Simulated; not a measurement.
# W2Co2B2, PBE: a self-consistent calculation at fixed positions

Program: an electronic-structure code (development build), plane waves with its own PAW datasets. The cell is a known structure type with other elements put in, at an estimated volume. It was generated, and needn't be a real material.

## Input

Lengths are in Å, energies in eV and positions fractional. Keys for the starting density, mixing and convergence are left out.

```yaml
crystal:
  lattice:
    - [3.08074658, 0.0, 0.0]
    - [1.54037329, -6.69049153, 0.0]
    - [0.0, 0.0, -2.9849062]
  atoms:
    - { symbol: W, position: [0.91002, 0.17996, 0.75], spin: 1, spin_axis: [0.0, 0.0, -1.0] }
    - { symbol: W, position: [0.08998, 0.82004, 0.25], spin: -1, spin_axis: [0.0, 0.0, -1.0] }
    - { symbol: Co, position: [0.30058, 0.39884, 0.25], spin: 3, spin_axis: [0.0, 0.0, -1.0] }
    - { symbol: Co, position: [0.69942, 0.60116, 0.75], spin: -3, spin_axis: [0.0, 0.0, -1.0] }
    - { symbol: B, position: [0.4645, 0.071, 0.25] }
    - { symbol: B, position: [0.5355, 0.929, 0.75] }
kpoints:
  mp_grid: { grid: [6, 3, 6], shift: [0.5, 0.0, 0.5] }
magnetization:
  noncollinear: true
  spin_orbit: false
scf:
  occupations: { method: cold, width: 0.0302 }
hamiltonian:
  pseudopotentials: { kind: paw }
  xc: pbe
basis:
  ecutwfc: 420
```

## Result

- Free energy: -31334.8838 eV per cell, -5222.4806 eV per atom (its zero depends on the PAW datasets)
- Energy extrapolated to zero smearing: -31334.8839 eV per cell
- Valence electrons: 68
- k-points at the start of the run: 27
- Spin: spinor wavefunctions
- Total spin moment of the cell: about (0.0, 0.0, 0.0) μB

Electrons near each atom are the smooth valence density's integral over a sphere (radii in Å: W 1.40, Co 1.39, B 1.15). The spheres may overlap, only waves up to 11 Å⁻¹ are summed, and the values aren't ionic charges. The spin moments are the program's own, under a smooth weight round each atom that overlaps its neighbours', so an atom can show some of a neighbour's spin and they needn't add up to the total.

| Atom | Electrons | Spin moment (x, y, z), μB |
|---|---|---|
| W 1 | 12.97 | 0.00, 0.00, -0.03 |
| W 2 | 12.97 | 0.00, 0.00, 0.03 |
| Co 3 | 17.10 | 0.00, 0.00, -0.81 |
| Co 4 | 17.10 | 0.00, 0.00, 0.81 |
| B 5 | 3.70 | 0.00, 0.00, -0.01 |
| B 6 | 3.70 | 0.00, 0.00, 0.01 |

Long-wave Fourier components of the smooth valence density, as the integral over the cell of the density times exp(-iG·r), in electrons:

| h k l | d, Å | Re | Im |
|---|---|---|---|
| 0 1 0 | 6.691 | -10.6 | 0.00 |
| 0 2 0 | 3.345 | -0.58 | 0.00 |
| 1 0 0 | 3.002 | 1.76 | 0.00 |
| 1 1 0 | 3.002 | 1.76 | 0.00 |
| 0 1 1 | 2.726 | -3.51 | 0.00 |
| 0 1 -1 | 2.726 | 3.51 | 0.00 |
| 1 2 0 | 2.535 | 15.6 | 0.00 |
| 1 -1 0 | 2.535 | 15.6 | 0.00 |
| 0 3 0 | 2.230 | -1.94 | 0.00 |
| 0 2 1 | 2.227 | 26.1 | 0.00 |
| 0 2 -1 | 2.227 | -26.1 | 0.00 |
| 1 0 1 | 2.117 | -23.9 | 0.00 |
| 1 0 -1 | 2.117 | 23.9 | 0.00 |
| 1 1 1 | 2.117 | 23.9 | 0.00 |

This state isn't known to be the ground state.
